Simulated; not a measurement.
# Pr3Ti2N3B2, r2SCAN +U: a self-consistent calculation at fixed positions

Program: an electronic-structure code (development build), plane waves with its own PAW datasets. The cell is a known structure type with other elements put in, at an estimated volume. It was generated, and needn't be a real material.

## Input

Lengths are in Å, energies in eV and positions fractional. Keys for the starting density, mixing and convergence are left out.

```yaml
crystal:
  lattice:
    - [0.0, 3.80326944, 0.0]
    - [3.80326944, 0.0, 0.0]
    - [1.90163421, 1.90163421, -10.48461213]
  atoms:
    - { symbol: Pr, position: [0.37054, 0.37054, 0.25892], spin: 2.0 }
    - { symbol: Pr, position: [0.62946, 0.62946, 0.74108], spin: -2.0 }
    - { symbol: Ti, position: [0.25, 0.75, 0.5], spin: 1.0 }
    - { symbol: Ti, position: [0.75, 0.25, 0.5], spin: -1.0 }
    - { symbol: "N", position: [0.1242, 0.1242, 0.7516] }
    - { symbol: "N", position: [0.8758, 0.8758, 0.2484] }
    - { symbol: Pr, position: [0.0, 0.0, 0.0], spin: 2.0 }
    - { symbol: "N", position: [0.5, 0.5, 0.0] }
    - { symbol: B, position: [0.1937, 0.1937, 0.6126] }
    - { symbol: B, position: [0.8063, 0.8063, 0.3874] }
kpoints:
  mp_grid: { grid: [5, 5, 2], shift: [0.5, 0.5, 0.5] }
magnetization:
  spin_polarized: true
scf:
  occupations: { method: fermi_dirac, width: 0.0492 }
hamiltonian:
  pseudopotentials: { kind: paw }
  xc: r2scan
  hubbard:
    projectors: atomic
    sites:
      - { species: Pr, l: f, u_eff: 6.85 }
      - { species: Ti, l: d, u_eff: 2.51 }
basis:
  ecutwfc: 500
```

## Result

- Free energy: -27322.8052 eV per cell, -2732.2805 eV per atom (its zero depends on the PAW datasets)
- Energy extrapolated to zero smearing: -27322.7897 eV per cell
- Valence electrons: 84
- k-points at the start of the run: 25
- Spin: collinear
- Total spin moment of the cell: about 2.0 μB

Electrons near each atom are the smooth valence density's integral over a sphere (radii in Å: Pr 1.40, Ti 1.40, N 1.02, B 1.15). The spheres may overlap, only waves up to 11 Å⁻¹ are summed, and the values aren't ionic charges. The spin moments are the program's own, from other spheres that don't overlap.

| Atom | Electrons | Spin moment, μB |
|---|---|---|
| Pr 1 | 10.42 | 2.00 |
| Pr 2 | 10.42 | -2.00 |
| Ti 3 | 11.47 | 0.86 |
| Ti 4 | 11.47 | -0.87 |
| N 5 | 4.99 | 0.01 |
| N 6 | 4.99 | -0.03 |
| Pr 7 | 10.30 | 1.96 |
| N 8 | 4.68 | -0.05 |
| B 9 | 3.59 | 0.00 |
| B 10 | 3.59 | 0.00 |

Long-wave Fourier components of the smooth valence density, as its integral over the cell times exp(-iG·r), in electrons:

| h k l | d, Å | Re | Im |
|---|---|---|---|
| 0 0 1 | 10.485 | -11.6 | 0.00 |
| 0 0 2 | 5.242 | 7.16 | 0.00 |
| 0 1 0 | 3.742 | 0.10 | 0.00 |
| 0 1 1 | 3.742 | 0.10 | 0.00 |
| 1 0 0 | 3.742 | 0.11 | 0.00 |
| 1 0 1 | 3.742 | 0.11 | 0.00 |
| 0 0 3 | 3.495 | -2.23 | 0.00 |
| 0 1 2 | 3.341 | 4.43 | 0.01 |
| 0 1 -1 | 3.341 | 4.44 | 0.01 |
| 1 0 2 | 3.341 | 4.42 | 0.00 |
| 1 0 -1 | 3.341 | 4.42 | 0.00 |
| 0 1 3 | 2.817 | 5.50 | -0.02 |
| 0 1 -2 | 2.817 | 5.50 | -0.01 |
| 1 0 3 | 2.817 | 5.48 | 0.00 |

A later search on this cell and these settings reached a state 1.5 meV per atom lower, so the state above isn't the ground state. An open f shell has many self-consistent states, and a run often ends in a higher one.
